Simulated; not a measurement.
# O6Co2Ba2, r2SCAN: a self-consistent calculation at fixed positions

Program: an electronic-structure code (development build), plane waves with its own PAW datasets. The cell is strained, with displaced atoms. It was generated, and needn't be a real material.

## Input

Lengths are in Å, energies in eV and positions fractional. Keys for the starting density, mixing and convergence are left out.

```yaml
crystal:
  lattice:
    - [2.843257, 4.84186, -0.048616]
    - [-2.760618, 4.794149, 0.044162]
    - [-0.078102, -0.002165, 4.779346]
  atoms:
    - { symbol: O, position: [0.300946, 0.857618, 0.502499] }
    - { symbol: O, position: [0.848602, 0.858468, 0.500386] }
    - { symbol: O, position: [0.855874, 0.290141, 0.511251] }
    - { symbol: Co, position: [0.99667, 0.00301, 0.249594] }
    - { symbol: Co, position: [0.004469, 0.997501, 0.746465] }
    - { symbol: Ba, position: [0.328305, 0.335333, 0.499502] }
    - { symbol: Ba, position: [0.66817, 0.666727, 0.006558] }
    - { symbol: O, position: [0.703324, 0.14776, 0.992092] }
    - { symbol: O, position: [0.141069, 0.153577, 0.006591] }
    - { symbol: O, position: [0.150672, 0.703402, 0.999668] }
kpoints:
  mp_grid: { grid: [4, 4, 4], shift: [0.0, 0.5, 0.0] }
magnetization:
  spin_polarized: false
scf:
  occupations: { method: fermi_dirac }
  lower_state_search: "off"
hamiltonian:
  pseudopotentials: { kind: paw }
  xc: r2scan
basis:
  ecutwfc: 500
```

## Result

- Free energy: -25608.0365 eV per cell, -2560.8037 eV per atom (its zero depends on the PAW datasets)
- Energy extrapolated to zero smearing: -25607.8969 eV per cell
- Valence electrons: 90
- k-points at the start of the run: 32
- Spin: not polarised

Electrons near each atom are the smooth valence density's integral over a sphere (radii in Å: O 0.95, Co 1.39, Ba 1.40). The spheres may overlap, only waves up to 11 Å⁻¹ are summed, and the values aren't ionic charges.

| Atom | Electrons |
|---|---|
| O 1 | 5.69 |
| O 2 | 5.71 |
| O 3 | 5.73 |
| Co 4 | 18.47 |
| Co 5 | 18.69 |
| Ba 6 | 7.34 |
| Ba 7 | 7.34 |
| O 8 | 5.69 |
| O 9 | 5.70 |
| O 10 | 5.70 |

Long-wave Fourier components of the smooth valence density, as its integral over the cell times exp(-iG·r), in electrons:

| h k l | d, Å | Re | Im |
|---|---|---|---|
| 1 0 0 | 4.879 | 33.3 | -0.06 |
| 1 1 0 | 4.817 | 32.9 | -0.35 |
| 0 1 0 | 4.807 | 33.3 | -0.42 |
| 0 0 1 | 4.777 | -0.28 | 0.26 |
| 1 0 -1 | 3.464 | -0.32 | 1.27 |
| 0 1 1 | 3.437 | -0.87 | 1.34 |
| 1 1 -1 | 3.393 | -0.01 | -1.42 |
| 1 1 1 | 3.391 | -0.04 | -0.35 |
| 1 0 1 | 3.365 | 0.08 | 1.20 |
| 0 1 -1 | 3.342 | -0.79 | 0.97 |
| 2 1 0 | 2.807 | 22.2 | -0.15 |
| 1 -1 0 | 2.800 | 22.3 | 0.96 |
| 1 2 0 | 2.766 | 22.1 | -0.39 |
| 1 -1 -1 | 2.451 | -1.15 | 0.58 |

This state isn't known to be the ground state.
